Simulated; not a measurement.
# Ba8Zn4N7, a composed functional: a self-consistent calculation at fixed positions

Program: an electronic-structure code (development build), plane waves with its own PAW datasets. The cell is a crystal's, with a point defect. It was generated, and needn't be a real material.

## Input

Lengths are in Å, energies in eV and positions fractional. Keys for the starting density, mixing and convergence are left out.

```yaml
crystal:
  lattice:
    - [2.081596, 2.08559, 6.614555]
    - [8.302638, -0.026252, 0.015901]
    - [2.043471, 6.261436, -6.603913]
  atoms:
    - { symbol: Ba, position: [0.005921, 0.176294, 0.328995] }
    - { symbol: Ba, position: [0.994403, 0.705797, 0.300476] }
    - { symbol: Ba, position: [0.524626, 0.380698, 0.825702] }
    - { symbol: Ba, position: [0.517977, 0.904807, 0.818238] }
    - { symbol: Ba, position: [0.493094, 0.062076, 0.170766] }
    - { symbol: Ba, position: [0.514171, 0.586502, 0.185621] }
    - { symbol: Ba, position: [0.984233, 0.342262, 0.652351] }
    - { symbol: Ba, position: [0.978506, 0.846723, 0.681482] }
    - { symbol: Zn, position: [0.011441, 0.006557, 0.993022] }
    - { symbol: Zn, position: [0.02727, 0.487529, 0.029468] }
    - { symbol: Zn, position: [0.468774, 0.275889, 0.47552] }
    - { symbol: Zn, position: [0.516553, 0.703616, 0.528269] }
    - { symbol: "N", position: [0.199256, 0.460538, 0.916773] }
    - { symbol: "N", position: [0.244006, 0.968732, 0.96602] }
    - { symbol: "N", position: [0.726044, 0.227645, 0.433985] }
    - { symbol: "N", position: [0.713865, 0.727557, 0.402229] }
    - { symbol: "N", position: [0.317023, 0.29564, 0.602508] }
    - { symbol: "N", position: [0.790311, 0.032348, 0.065144] }
    - { symbol: "N", position: [0.824776, 0.493644, 0.09002] }
kpoints:
  mp_grid: { grid: [3, 3, 3], shift: [0.0, 0.0, 0.0] }
magnetization:
  spin_polarized: false
scf:
  occupations: { method: tetrahedron }
  lower_state_search: "off"
hamiltonian:
  pseudopotentials: { kind: paw }
  xc: { exchange: rpbe, correlation: pbe }
total_charge: -2
basis:
  ecutwfc: 420
```

## Result

- Free energy: -63656.7490 eV per cell, -3350.3552 eV per atom (its zero depends on the PAW datasets)
- Valence electrons: 165
- k-points at the start of the run: 14
- Spin: not polarised

Electrons near each atom are the smooth valence density's integral over a sphere (radii in Å: Ba 1.40, Zn 1.40, N 1.02). The spheres may overlap, only waves up to 11 Å⁻¹ are summed, and the values aren't ionic charges.

| Atom | Electrons |
|---|---|
| Ba 1 | 7.50 |
| Ba 2 | 7.51 |
| Ba 3 | 7.52 |
| Ba 4 | 7.44 |
| Ba 5 | 7.53 |
| Ba 6 | 7.49 |
| Ba 7 | 7.49 |
| Ba 8 | 7.42 |
| Zn 9 | 12.03 |
| Zn 10 | 12.02 |
| Zn 11 | 11.60 |
| Zn 12 | 11.15 |
| N 13 | 4.66 |
| N 14 | 4.84 |
| N 15 | 4.70 |
| N 16 | 4.68 |
| N 17 | 4.76 |
| N 18 | 4.73 |
| N 19 | 4.81 |

Long-wave Fourier components of the smooth valence density, as its integral over the cell times exp(-iG·r), in electrons:

| h k l | d, Å | Re | Im |
|---|---|---|---|
| 0 0 1 | 7.970 | 4.94 | -5.17 |
| 0 1 0 | 7.379 | -3.64 | -7.16 |
| 0 1 1 | 6.828 | 9.70 | 4.52 |
| 1 0 -1 | 6.610 | 12.6 | -3.22 |
| 1 1 0 | 6.083 | -3.95 | 1.16 |
| 1 0 0 | 6.067 | 1.19 | 5.01 |
| 1 1 -1 | 5.314 | 1.15 | -1.92 |
| 0 1 -1 | 4.624 | 5.04 | 2.30 |
| 1 -1 -1 | 4.607 | -10.1 | -3.13 |
| 1 0 -2 | 4.468 | 0.69 | 1.17 |
| 1 1 1 | 4.466 | -2.73 | -1.07 |
| 0 1 2 | 4.225 | -0.11 | -2.37 |
| 1 -1 -2 | 4.027 | -0.28 | -0.13 |
| 1 0 1 | 3.986 | 36.2 | -9.16 |

This state isn't known to be the ground state.
